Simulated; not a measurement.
# ZnCu2Se4, PBE: a self-consistent calculation at fixed positions

Program: an electronic-structure code (development build), plane waves with its own PAW datasets. The cell is a known structure type with other elements put in, at an estimated volume. It was generated, and needn't be a real material.

## Input

Lengths are in Å, energies in eV and positions fractional. Keys for the starting density, mixing and convergence are left out.

```yaml
crystal:
  lattice:
    - [0.0, 5.496948, 0.0]
    - [5.496948, 0.0, 0.0]
    - [2.748474, 2.748474, -5.444007]
  atoms:
    - { symbol: Zn, position: [0.0, 0.0, 0.0] }
    - { symbol: Cu, position: [0.75, 0.25, 0.5] }
    - { symbol: Se, position: [0.38, 0.39, 0.74] }
    - { symbol: Se, position: [0.61, 0.12, 0.26] }
    - { symbol: Se, position: [0.88, 0.87, 0.74] }
    - { symbol: Se, position: [0.13, 0.62, 0.26] }
    - { symbol: Cu, position: [0.5, 0.5, 0.0] }
kpoints:
  mp_grid: { grid: [4, 4, 4], shift: [0.0, 0.0, 0.0] }
magnetization:
  spin_polarized: false
scf:
  occupations: { method: cold, width: 0.268 }
  lower_state_search: "off"
hamiltonian:
  pseudopotentials: { kind: paw }
  xc: pbe
basis:
  ecutwfc: 420
```

## Result

- Free energy: -38446.2151 eV per cell, -5492.3164 eV per atom (its zero depends on the PAW datasets)
- Energy extrapolated to zero smearing: -38446.2146 eV per cell
- Valence electrons: 114
- k-points at the start of the run: 14
- Spin: not polarised

Electrons near each atom are the smooth valence density's integral over a sphere (radii in Å: Zn 1.40, Cu 1.40, Se 1.40). The spheres may overlap, only waves up to 11 Å⁻¹ are summed, and the values aren't ionic charges.

| Atom | Electrons |
|---|---|
| Zn 1 | 11.42 |
| Cu 2 | 18.67 |
| Se 3 | 14.97 |
| Se 4 | 14.97 |
| Se 5 | 14.97 |
| Se 6 | 14.97 |
| Cu 7 | 18.68 |

Long-wave Fourier components of the smooth valence density, as its integral over the cell times exp(-iG·r), in electrons:

| h k l | d, Å | Re | Im |
|---|---|---|---|
| 0 0 1 | 5.444 | 7.00 | 0.00 |
| 0 1 0 | 4.907 | -7.88 | -15.7 |
| 0 1 1 | 4.907 | -7.88 | 15.7 |
| 1 0 0 | 4.907 | -7.88 | 15.7 |
| 1 0 1 | 4.907 | -7.88 | -15.7 |
| 1 1 1 | 3.887 | 9.43 | 0.00 |
| 1 -1 0 | 3.887 | 9.43 | 0.00 |
| 1 1 0 | 3.163 | 38.3 | 44.6 |
| 1 1 2 | 3.163 | 38.3 | -44.6 |
| 1 -1 1 | 3.163 | 38.3 | 44.6 |
| 1 -1 -1 | 3.163 | 38.3 | -44.6 |
| 0 1 2 | 3.029 | -5.04 | -15.4 |
| 0 1 -1 | 3.029 | -5.04 | 15.4 |
| 1 0 2 | 3.029 | -5.04 | 15.4 |

This state isn't known to be the ground state.
